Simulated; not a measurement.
# Se3In2, r2SCAN: a self-consistent calculation at fixed positions

Program: an electronic-structure code (development build), plane waves with its own PAW datasets. The cell matches entry 1528774 of the Crystallography Open Database, at 1.024 times its volume per atom.

## Input

Lengths are in Å, energies in eV and positions fractional. Keys for the starting density, mixing and convergence are left out.

```yaml
crystal:
  lattice:
    - [2.041411, 3.535824, 0.0]
    - [-2.041411, 3.535824, 0.0]
    - [-2.041411, 1.178605, 9.882776]
  atoms:
    - { symbol: Se, position: [0.401, 0.198, 0.203] }
    - { symbol: Se, position: [0.599, 0.802, 0.797] }
    - { symbol: In, position: [0.222, 0.556, 0.666] }
    - { symbol: In, position: [0.778, 0.444, 0.334] }
    - { symbol: Se, position: [0.0, 0.0, 0.0] }
kpoints:
  mp_grid: { grid: [5, 5, 2], shift: [0.0, 0.0, 0.0] }
magnetization:
  spin_polarized: false
scf:
  occupations: { method: fermi_dirac }
  lower_state_search: "off"
hamiltonian:
  pseudopotentials: { kind: paw }
  xc: r2scan
basis:
  ecutwfc: 500
```

## Result

- Free energy: -27657.6800 eV per cell, -5531.5360 eV per atom (its zero depends on the PAW datasets)
- Energy extrapolated to zero smearing: -27657.5700 eV per cell
- Valence electrons: 74
- k-points at the start of the run: 18
- Spin: not polarised

Electrons near each atom are the smooth valence density's integral over a sphere (radii in Å: Se 1.40, In 1.40). The spheres may overlap, only waves up to 11 Å⁻¹ are summed, and the values aren't ionic charges.

| Atom | Electrons |
|---|---|
| Se 1 | 14.94 |
| Se 2 | 14.94 |
| In 3 | 11.36 |
| In 4 | 11.36 |
| Se 5 | 14.68 |

Long-wave Fourier components of the smooth valence density, as its integral over the cell times exp(-iG·r), in electrons:

| h k l | d, Å | Re | Im |
|---|---|---|---|
| 0 0 1 | 9.883 | 12.0 | 0.00 |
| 0 0 2 | 4.941 | -19.0 | 0.00 |
| 1 1 0 | 3.511 | -4.54 | 0.00 |
| 0 1 1 | 3.511 | -4.54 | 0.00 |
| 1 0 0 | 3.511 | -4.54 | 0.00 |
| 0 1 0 | 3.439 | 3.63 | 0.00 |
| 1 0 -1 | 3.439 | 3.62 | 0.00 |
| 1 1 1 | 3.439 | 3.62 | 0.00 |
| 0 0 3 | 3.294 | 10.0 | 0.00 |
| 1 1 -1 | 3.191 | 5.43 | 0.00 |
| 0 1 2 | 3.191 | 5.44 | 0.00 |
| 1 0 1 | 3.191 | 5.43 | 0.00 |
| 1 1 2 | 3.037 | 44.5 | 0.00 |
| 0 1 -1 | 3.037 | 44.6 | 0.00 |

This state isn't known to be the ground state.
